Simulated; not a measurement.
# CsHSnGa, PBE: a self-consistent calculation at fixed positions

Program: an electronic-structure code (development build), plane waves with its own PAW datasets. The cell is a known structure type with other elements put in, then strained and with its atoms displaced. It was generated, and needn't be a real material.

## Input

Lengths are in Å, energies in eV and positions fractional. Keys for the starting density, mixing and convergence are left out.

```yaml
crystal:
  lattice:
    - [4.909648, 0.028037, 0.033452]
    - [-2.430544, 4.045926, 0.012099]
    - [0.040986, 0.04078, 5.841277]
  atoms:
    - { symbol: Cs, position: [0.049234, 0.036345, 0.980825] }
    - { symbol: H, position: [0.677775, 0.350079, 0.87408] }
    - { symbol: Sn, position: [0.344213, 0.67733, 0.476356] }
    - { symbol: Ga, position: [0.64625, 0.35337, 0.545825] }
kpoints:
  mp_grid: { grid: [4, 5, 3], shift: [0.0, 0.5, 0.0] }
magnetization:
  spin_polarized: false
scf:
  occupations: { method: fermi_dirac, width: 0.088 }
  lower_state_search: "off"
hamiltonian:
  pseudopotentials: { kind: paw }
  xc: pbe
basis:
  ecutwfc: 420
```

## Result

- Free energy: -15493.7407 eV per cell, -3873.4352 eV per atom (its zero depends on the PAW datasets)
- Energy extrapolated to zero smearing: -15493.6883 eV per cell
- Valence electrons: 37
- k-points at the start of the run: 31
- Spin: not polarised

Electrons near each atom are the smooth valence density's integral over a sphere (radii in Å: Cs 1.40, H 0.66, Sn 1.40, Ga 1.40). The spheres may overlap, only waves up to 11 Å⁻¹ are summed, and the values aren't ionic charges.

| Atom | Electrons |
|---|---|
| Cs 1 | 6.71 |
| H 2 | 0.61 |
| Sn 3 | 12.22 |
| Ga 4 | 11.90 |

Long-wave Fourier components of the smooth valence density, as its integral over the cell times exp(-iG·r), in electrons:

| h k l | d, Å | Re | Im |
|---|---|---|---|
| 0 0 1 | 5.840 | -15.8 | 2.99 |
| 1 0 0 | 4.223 | -7.84 | -0.86 |
| 1 -1 0 | 4.179 | -3.48 | -2.44 |
| 0 1 0 | 4.059 | -6.65 | -1.03 |
| 1 0 1 | 3.453 | 10.4 | -1.33 |
| 1 -1 1 | 3.406 | 14.7 | 0.54 |
| 1 -1 -1 | 3.392 | 6.00 | 0.28 |
| 1 0 -1 | 3.391 | 17.5 | 0.18 |
| 0 1 1 | 3.355 | 16.6 | -2.84 |
| 0 1 -1 | 3.312 | 8.64 | -0.84 |
| 0 0 2 | 2.920 | 17.8 | -1.07 |
| 2 -1 0 | 2.454 | 16.2 | 1.85 |
| 1 0 2 | 2.424 | -1.42 | 1.22 |
| 1 -1 2 | 2.399 | -8.50 | -0.82 |

This state isn't known to be the ground state.
